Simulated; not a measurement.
# Mg2Sb2Te2, r2SCAN: a self-consistent calculation at fixed positions

Program: an electronic-structure code (development build), plane waves with its own PAW datasets. The cell is a known structure type with other elements put in, at an estimated volume. It was generated, and needn't be a real material.

## Input

Lengths are in Å, energies in eV and positions fractional. Keys for the starting density, mixing and convergence are left out.

```yaml
crystal:
  lattice:
    - [3.853213, 0.0, 0.0]
    - [0.0, 3.853213, 0.0]
    - [0.0, 0.0, 10.215738]
  atoms:
    - { symbol: Mg, position: [0.0, 0.5, 0.217] }
    - { symbol: Mg, position: [0.5, 0.0, 0.783] }
    - { symbol: Sb, position: [0.0, 0.0, 0.0] }
    - { symbol: Sb, position: [0.5, 0.5, 0.0] }
    - { symbol: Te, position: [0.0, 0.5, 0.645] }
    - { symbol: Te, position: [0.5, 0.0, 0.355] }
kpoints:
  mp_grid: { grid: [5, 5, 2], shift: [0.0, 0.0, 0.0] }
magnetization:
  spin_polarized: false
scf:
  occupations: { method: fermi_dirac }
  lower_state_search: "off"
hamiltonian:
  pseudopotentials: { kind: paw }
  xc: r2scan
basis:
  ecutwfc: 500
```

## Result

- Free energy: -30840.3652 eV per cell, -5140.0609 eV per atom (its zero depends on the PAW datasets)
- Energy extrapolated to zero smearing: -30840.2943 eV per cell
- Valence electrons: 82
- k-points at the start of the run: 12
- Spin: not polarised

Electrons near each atom are the smooth valence density's integral over a sphere (radii in Å: Mg 1.40, Sb 1.40, Te 1.40). The spheres may overlap, only waves up to 11 Å⁻¹ are summed, and the values aren't ionic charges.

| Atom | Electrons |
|---|---|
| Mg 1 | 8.84 |
| Mg 2 | 8.84 |
| Sb 3 | 13.47 |
| Sb 4 | 13.47 |
| Te 5 | 14.05 |
| Te 6 | 14.05 |

Long-wave Fourier components of the smooth valence density, as its integral over the cell times exp(-iG·r), in electrons:

| h k l | d, Å | Re | Im |
|---|---|---|---|
| 0 0 1 | 10.216 | 13.6 | 0.00 |
| 0 0 2 | 5.108 | 2.23 | 0.00 |
| 0 1 1 | 3.605 | 0.00 | -2.41 |
| 0 1 -1 | 3.605 | 0.00 | 2.41 |
| 1 0 1 | 3.605 | 0.00 | 2.41 |
| 1 0 -1 | 3.605 | 0.00 | -2.41 |
| 0 0 3 | 3.405 | 29.7 | 0.00 |
| 0 1 2 | 3.076 | 0.00 | 24.3 |
| 0 1 -2 | 3.076 | 0.00 | -24.3 |
| 1 0 2 | 3.076 | 0.00 | -24.3 |
| 1 0 -2 | 3.076 | 0.00 | 24.3 |
| 1 1 0 | 2.725 | -14.2 | 0.00 |
| 1 -1 0 | 2.725 | -14.2 | 0.00 |
| 1 1 1 | 2.633 | 23.2 | 0.00 |

This state isn't known to be the ground state.
